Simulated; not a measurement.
# NaBr5YCs2, PBE with spin-orbit coupling: a self-consistent calculation at fixed positions

Program: an electronic-structure code (development build), plane waves with its own PAW datasets. The cell is a crystal's, with a point defect. It was generated, and needn't be a real material.

## Input

Lengths are in Å, energies in eV and positions fractional. Keys for the starting density, mixing and convergence are left out.

```yaml
crystal:
  lattice:
    - [-0.044633, 5.667627, 5.610948]
    - [5.616087, -0.029871, 5.596186]
    - [5.664605, 5.701383, -0.078389]
  atoms:
    - { symbol: Na, position: [0.481838, 0.541839, 0.50253] }
    - { symbol: Br, position: [0.775254, 0.227867, 0.246789] }
    - { symbol: Br, position: [0.217983, 0.748925, 0.270597] }
    - { symbol: Br, position: [0.225198, 0.773436, 0.76463] }
    - { symbol: Br, position: [0.750498, 0.219961, 0.796939] }
    - { symbol: Br, position: [0.794081, 0.739077, 0.241239] }
    - { symbol: "Y", position: [0.997871, 0.995406, 0.987775] }
    - { symbol: Cs, position: [0.227786, 0.254193, 0.265311] }
    - { symbol: Cs, position: [0.774762, 0.750621, 0.727832] }
kpoints:
  mp_grid: { grid: [3, 3, 3], shift: [0.0, 0.5, 0.0] }
magnetization:
  noncollinear: true
  spin_orbit: true
scf:
  occupations: { method: fermi_dirac, width: 0.02 }
hamiltonian:
  pseudopotentials: { kind: paw_fr }
  xc: pbe
basis:
  ecutwfc: 420
```

## Result

- Free energy: -30617.4020 eV per cell, -3401.9336 eV per atom (its zero depends on the PAW datasets)
- Energy extrapolated to zero smearing: -30617.3992 eV per cell
- Valence electrons: 73
- k-points at the start of the run: 14
- Spin: spinor wavefunctions, with every site's spin moment under 0.01 μB

Electrons near each atom are the smooth valence density's integral over a sphere (radii in Å: Na 1.40, Br 1.40, Y 1.40, Cs 1.40). The spheres may overlap, only waves up to 11 Å⁻¹ are summed, and the values aren't ionic charges.

| Atom | Electrons |
|---|---|
| Na 1 | 8.21 |
| Br 2 | 6.11 |
| Br 3 | 6.12 |
| Br 4 | 6.20 |
| Br 5 | 6.18 |
| Br 6 | 6.17 |
| Y 7 | 9.02 |
| Cs 8 | 6.67 |
| Cs 9 | 6.67 |

Long-wave Fourier components of the smooth valence density, as its integral over the cell times exp(-iG·r), in electrons:

| h k l | d, Å | Re | Im |
|---|---|---|---|
| 0 0 1 | 6.607 | 1.15 | -5.44 |
| 1 0 0 | 6.555 | 7.58 | 4.91 |
| 0 1 0 | 6.532 | 3.30 | 8.28 |
| 1 1 1 | 6.486 | 3.08 | 7.94 |
| 1 0 1 | 5.699 | 9.36 | 0.98 |
| 0 1 1 | 5.662 | 9.25 | -1.51 |
| 1 1 0 | 5.642 | 20.2 | 2.74 |
| 0 1 -1 | 4.032 | 19.3 | -4.91 |
| 1 0 -1 | 4.030 | 18.7 | 4.07 |
| 1 1 2 | 4.018 | 10.5 | 2.43 |
| 1 -1 0 | 4.016 | 10.1 | 1.18 |
| 2 1 1 | 3.987 | 19.3 | 1.26 |
| 1 2 1 | 3.964 | 18.3 | -0.70 |
| 1 0 2 | 3.448 | -3.07 | -2.42 |

A later search on this cell and these settings reached a state 9.5 meV per atom lower, so the state above isn't the ground state.
